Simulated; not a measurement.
# Ag3SGa, a composed functional: a self-consistent calculation at fixed positions

Program: an electronic-structure code (development build), plane waves with its own PAW datasets. The cell is a known structure type with other elements put in, then strained and with its atoms displaced. It was generated, and needn't be a real material.

## Input

Lengths are in Å, energies in eV and positions fractional. Keys for the starting density, mixing and convergence are left out.

```yaml
crystal:
  lattice:
    - [4.496581, 0.087633, 0.180958]
    - [0.087633, 4.598456, -0.031248]
    - [0.180958, -0.031248, 4.44988]
  atoms:
    - { symbol: Ag, position: [0.532841, 0.878498, 0.007497] }
    - { symbol: Ag, position: [0.018801, 0.537569, 0.894982] }
    - { symbol: Ag, position: [0.888179, 0.012627, 0.524732] }
    - { symbol: S, position: [0.018004, 0.032988, 0.032979] }
    - { symbol: Ga, position: [0.503776, 0.499019, 0.496814] }
kpoints:
  mp_grid: { grid: [2, 2, 2], shift: [0, 0, 0] }
magnetization:
  spin_polarized: false
scf:
  occupations: { method: fermi_dirac }
hamiltonian:
  pseudopotentials: { kind: paw }
  xc: { preset: r2scan0, exx: 0.121 }
basis:
  ecutwfc: 500
```

## Result

The hybrid ran on the mesh above. Its free energy and density were then corrected to a 4×4×4 mesh, by adding the change that an r2SCAN run showed between the two meshes.

- Free energy: -27504.3348 eV per cell, -5500.8670 eV per atom (its zero depends on the PAW datasets)
- Valence electrons: 76
- k-points at the start of the run: 8
- Spin: not polarised

Electrons near each atom are the smooth valence density's integral over a sphere (radii in Å: Ag 1.40, S 1.32, Ga 1.40). The spheres may overlap, only waves up to 11 Å⁻¹ are summed, and the values aren't ionic charges.

| Atom | Electrons |
|---|---|
| Ag 1 | 18.33 |
| Ag 2 | 18.30 |
| Ag 3 | 18.35 |
| S 4 | 5.87 |
| Ga 5 | 11.77 |

Long-wave Fourier components of the smooth valence density, as its integral over the cell times exp(-iG·r), in electrons:

| h k l | d, Å | Re | Im |
|---|---|---|---|
| 0 1 0 | 4.595 | 4.94 | 12.4 |
| 1 0 0 | 4.483 | 5.45 | 11.2 |
| 0 0 1 | 4.439 | 5.74 | 10.2 |
| 1 0 1 | 3.291 | -0.65 | 2.32 |
| 1 1 0 | 3.274 | -0.77 | 4.26 |
| 0 1 -1 | 3.219 | -0.05 | 18.8 |
| 0 1 1 | 3.167 | -2.91 | 5.34 |
| 1 -1 0 | 3.147 | 1.00 | 18.5 |
| 1 0 -1 | 3.033 | -0.13 | -16.7 |
| 1 1 1 | 2.697 | -38.2 | -15.6 |
| 1 -1 1 | 2.654 | -29.8 | -5.21 |
| 1 1 -1 | 2.577 | -29.3 | -4.60 |
| 1 -1 -1 | 2.489 | -28.5 | 6.41 |
| 0 2 0 | 2.298 | 28.1 | 3.35 |

This state isn't known to be the ground state.
